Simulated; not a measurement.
# Mg8Eu4, PBE: a self-consistent calculation at fixed positions

Program: an electronic-structure code (development build), plane waves with its own PAW datasets. The cell is strained, with displaced atoms. It was generated, and needn't be a real material.

## Input

Lengths are in Å, energies in eV and positions fractional. Keys for the starting density, mixing and convergence are left out.

```yaml
crystal:
  lattice:
    - [3.228396, 5.535729, -0.066414]
    - [-3.198641, 5.51855, -0.057471]
    - [-0.014451, -0.115582, 10.259013]
  atoms:
    - { symbol: Mg, position: [0.865174, 0.767222, 0.249862] }
    - { symbol: Mg, position: [0.108328, 0.712918, 0.724054] }
    - { symbol: Mg, position: [0.299815, 0.863207, 0.259587] }
    - { symbol: Mg, position: [0.163963, 0.172553, 0.749852] }
    - { symbol: Mg, position: [0.863329, 0.272954, 0.262179] }
    - { symbol: Mg, position: [0.694593, 0.126214, 0.731114] }
    - { symbol: Eu, position: [0.303367, 0.362538, 0.037914] }
    - { symbol: Eu, position: [0.645047, 0.722823, 0.554778] }
    - { symbol: Eu, position: [0.321218, 0.319646, 0.453514] }
    - { symbol: Eu, position: [0.627549, 0.707776, 0.941274] }
    - { symbol: Mg, position: [0.018081, 0.011432, 0.011669] }
    - { symbol: Mg, position: [0.029185, 0.005857, 0.51833] }
kpoints:
  mp_grid: { grid: [3, 3, 2], shift: [0.5, 0.5, 0.0] }
magnetization:
  spin_polarized: false
scf:
  occupations: { method: fermi_dirac }
  lower_state_search: "off"
hamiltonian:
  pseudopotentials: { kind: paw }
  xc: pbe
basis:
  ecutwfc: 420
```

## Result

- Free energy: -50429.1237 eV per cell, -4202.4270 eV per atom (its zero depends on the PAW datasets)
- Energy extrapolated to zero smearing: -50427.2583 eV per cell
- Valence electrons: 148
- k-points at the start of the run: 10
- Spin: not polarised

Electrons near each atom are the smooth valence density's integral over a sphere (radii in Å: Mg 1.40, Eu 1.40). The spheres may overlap, only waves up to 11 Å⁻¹ are summed, and the values aren't ionic charges.

| Atom | Electrons |
|---|---|
| Mg 1 | 8.83 |
| Mg 2 | 8.94 |
| Mg 3 | 8.89 |
| Mg 4 | 8.89 |
| Mg 5 | 8.86 |
| Mg 6 | 8.91 |
| Eu 7 | 14.66 |
| Eu 8 | 14.70 |
| Eu 9 | 14.68 |
| Eu 10 | 14.67 |
| Mg 11 | 8.85 |
| Mg 12 | 8.96 |

Long-wave Fourier components of the smooth valence density, as its integral over the cell times exp(-iG·r), in electrons:

| h k l | d, Å | Re | Im |
|---|---|---|---|
| 0 0 1 | 10.257 | -3.91 | 3.05 |
| 1 0 0 | 5.569 | 5.87 | -7.28 |
| 0 1 0 | 5.543 | 10.4 | 4.24 |
| 1 1 0 | 5.526 | -7.65 | -2.34 |
| 0 0 2 | 5.128 | 9.67 | -3.99 |
| 1 0 -1 | 4.922 | 3.31 | 2.39 |
| 1 1 -1 | 4.911 | 4.25 | 1.47 |
| 0 1 -1 | 4.895 | -1.81 | -4.08 |
| 1 0 1 | 4.866 | -4.40 | -4.75 |
| 0 1 1 | 4.858 | -7.65 | 5.41 |
| 1 1 1 | 4.820 | -0.24 | -3.56 |
| 1 1 -2 | 3.802 | -18.7 | 2.96 |
| 1 0 -2 | 3.798 | -19.3 | -1.89 |
| 0 1 -2 | 3.781 | -14.0 | 2.04 |

This state isn't known to be the ground state.
